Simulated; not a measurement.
# Pb3La, revPBE: a self-consistent calculation at fixed positions

Program: an electronic-structure code (development build), plane waves with its own PAW datasets. The cell is a known structure type with other elements put in, at an estimated volume. It was generated, and needn't be a real material.

## Input

Lengths are in Å, energies in eV and positions fractional. Keys for the starting density, mixing and convergence are left out.

```yaml
crystal:
  lattice:
    - [4.826167, 0.0, 0.0]
    - [0.0, 4.826167, 0.0]
    - [0.0, 0.0, 4.826167]
  atoms:
    - { symbol: Pb, position: [0.0, 0.5, 0.5] }
    - { symbol: Pb, position: [0.5, 0.0, 0.5] }
    - { symbol: Pb, position: [0.5, 0.5, 0.0] }
    - { symbol: La, position: [0.0, 0.0, 0.0] }
kpoints:
  mp_grid: { grid: [4, 4, 4], shift: [0.5, 0.5, 0.5] }
magnetization:
  spin_polarized: false
scf:
  occupations: { method: methfessel_paxton, width: 0.0272 }
  lower_state_search: "off"
hamiltonian:
  pseudopotentials: { kind: paw }
  xc: revpbe
basis:
  ecutwfc: 420
```

## Result

- Free energy: -42010.3355 eV per cell, -10502.5839 eV per atom (its zero depends on the PAW datasets)
- Energy extrapolated to zero smearing: -42010.3355 eV per cell
- Valence electrons: 53
- k-points at the start of the run: 4
- Spin: not polarised

Electrons near each atom are the smooth valence density's integral over a sphere (radii in Å: Pb 1.40, La 1.40). The spheres may overlap, only waves up to 11 Å⁻¹ are summed, and the values aren't ionic charges.

| Atom | Electrons |
|---|---|
| Pb 1 | 12.09 |
| Pb 2 | 12.09 |
| Pb 3 | 12.09 |
| La 4 | 8.27 |

Long-wave Fourier components of the smooth valence density, as its integral over the cell times exp(-iG·r), in electrons:

| h k l | d, Å | Re | Im |
|---|---|---|---|
| 0 0 1 | 4.826 | -3.57 | 0.00 |
| 0 1 0 | 4.826 | -3.57 | 0.00 |
| 1 0 0 | 4.826 | -3.57 | 0.00 |
| 0 1 1 | 3.413 | -3.67 | 0.00 |
| 0 1 -1 | 3.413 | -3.67 | 0.00 |
| 1 0 1 | 3.413 | -3.67 | 0.00 |
| 1 0 -1 | 3.413 | -3.67 | 0.00 |
| 1 1 0 | 3.413 | -3.67 | 0.00 |
| 1 -1 0 | 3.413 | -3.67 | 0.00 |
| 1 1 1 | 2.786 | 24.1 | 0.00 |
| 1 1 -1 | 2.786 | 24.1 | 0.00 |
| 1 -1 1 | 2.786 | 24.1 | 0.00 |
| 1 -1 -1 | 2.786 | 24.1 | 0.00 |
| 0 0 2 | 2.413 | 19.7 | 0.00 |

This state isn't known to be the ground state.
